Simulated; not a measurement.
# Y4Si8Rh8, PBE: a self-consistent calculation at fixed positions

Program: an electronic-structure code (development build), plane waves with its own PAW datasets. The cell is a slab in vacuum. It was generated, and needn't be a real material.

## Input

Lengths are in Å, energies in eV and positions fractional. Keys for the starting density, mixing and convergence are left out.

```yaml
crystal:
  lattice:
    - [3.928951, 0.0, 0.0]
    - [0.077701, 4.052215, 0.0]
    - [0.0, 0.0, 29.520485]
  atoms:
    - { symbol: "Y", position: [0.453677, 0.580091, 0.143158] }
    - { symbol: "Y", position: [0.904893, 0.029437, 0.303007] }
    - { symbol: "Y", position: [0.36123, 0.603437, 0.469573] }
    - { symbol: "Y", position: [0.918642, 0.040488, 0.640202] }
    - { symbol: Si, position: [0.418682, 0.51257, 0.028208] }
    - { symbol: Si, position: [0.889928, 0.104481, 0.188409] }
    - { symbol: Si, position: [0.413573, 0.526792, 0.345841] }
    - { symbol: Si, position: [0.872646, 0.068067, 0.516522] }
    - { symbol: Si, position: [0.939008, 0.068174, 0.102478] }
    - { symbol: Si, position: [0.489711, 0.611063, 0.26564] }
    - { symbol: Si, position: [0.963026, 0.088807, 0.429406] }
    - { symbol: Si, position: [0.417382, 0.614125, 0.595148] }
    - { symbol: Rh, position: [0.937396, 0.605163, 0.061868] }
    - { symbol: Rh, position: [0.344423, 0.093997, 0.221848] }
    - { symbol: Rh, position: [0.903768, 0.597542, 0.393004] }
    - { symbol: Rh, position: [0.355904, 0.098407, 0.548398] }
    - { symbol: Rh, position: [0.436345, 0.095663, 0.063611] }
    - { symbol: Rh, position: [0.932259, 0.524942, 0.226115] }
    - { symbol: Rh, position: [0.401316, 0.096888, 0.389059] }
    - { symbol: Rh, position: [0.920039, 0.586189, 0.554829] }
kpoints:
  mp_grid: { grid: [5, 5, 1], shift: [0.5, 0.5, 0.0] }
magnetization:
  spin_polarized: false
scf:
  occupations: { method: fermi_dirac }
  lower_state_search: "off"
hamiltonian:
  pseudopotentials: { kind: paw }
  xc: pbe
basis:
  ecutwfc: 420
```

## Result

- Free energy: -71715.7014 eV per cell, -3585.7851 eV per atom (its zero depends on the PAW datasets)
- Energy extrapolated to zero smearing: -71715.5325 eV per cell
- Valence electrons: 212
- k-points at the start of the run: 13
- Spin: not polarised

Electrons near each atom are the smooth valence density's integral over a sphere (radii in Å: Y 1.40, Si 1.40, Rh 1.40). The spheres may overlap, only waves up to 11 Å⁻¹ are summed, and the values aren't ionic charges.

| Atom | Electrons |
|---|---|
| Y 1 | 8.95 |
| Y 2 | 9.02 |
| Y 3 | 8.99 |
| Y 4 | 8.78 |
| Si 5 | 4.52 |
| Si 6 | 4.92 |
| Si 7 | 4.03 |
| Si 8 | 4.45 |
| Si 9 | 4.21 |
| Si 10 | 4.23 |
| Si 11 | 4.41 |
| Si 12 | 3.85 |
| Rh 13 | 16.82 |
| Rh 14 | 17.01 |
| Rh 15 | 16.71 |
| Rh 16 | 16.86 |
| Rh 17 | 16.93 |
| Rh 18 | 17.11 |
| Rh 19 | 16.84 |
| Rh 20 | 16.82 |

Long-wave Fourier components of the smooth valence density, as its integral over the cell times exp(-iG·r), in electrons:

| h k l | d, Å | Re | Im |
|---|---|---|---|
| 0 0 1 | 29.520 | -40.8 | -82.5 |
| 0 0 2 | 14.760 | 26.6 | -36.6 |
| 0 0 3 | 9.840 | -6.86 | -2.83 |
| 0 0 4 | 7.380 | -3.60 | -29.5 |
| 0 0 5 | 5.904 | 29.5 | -17.1 |
| 0 0 6 | 4.920 | -47.7 | -66.4 |
| 0 0 7 | 4.217 | -30.0 | 32.8 |
| 0 1 0 | 4.052 | -0.32 | -1.65 |
| 0 1 1 | 4.015 | -7.38 | 4.00 |
| 0 1 -1 | 4.015 | -1.76 | -5.74 |
| 1 0 0 | 3.928 | 8.17 | -8.90 |
| 0 1 2 | 3.908 | -7.22 | 8.00 |
| 0 1 -2 | 3.908 | -5.12 | 7.06 |
| 1 0 1 | 3.894 | -13.0 | 4.74 |

This state isn't known to be the ground state.
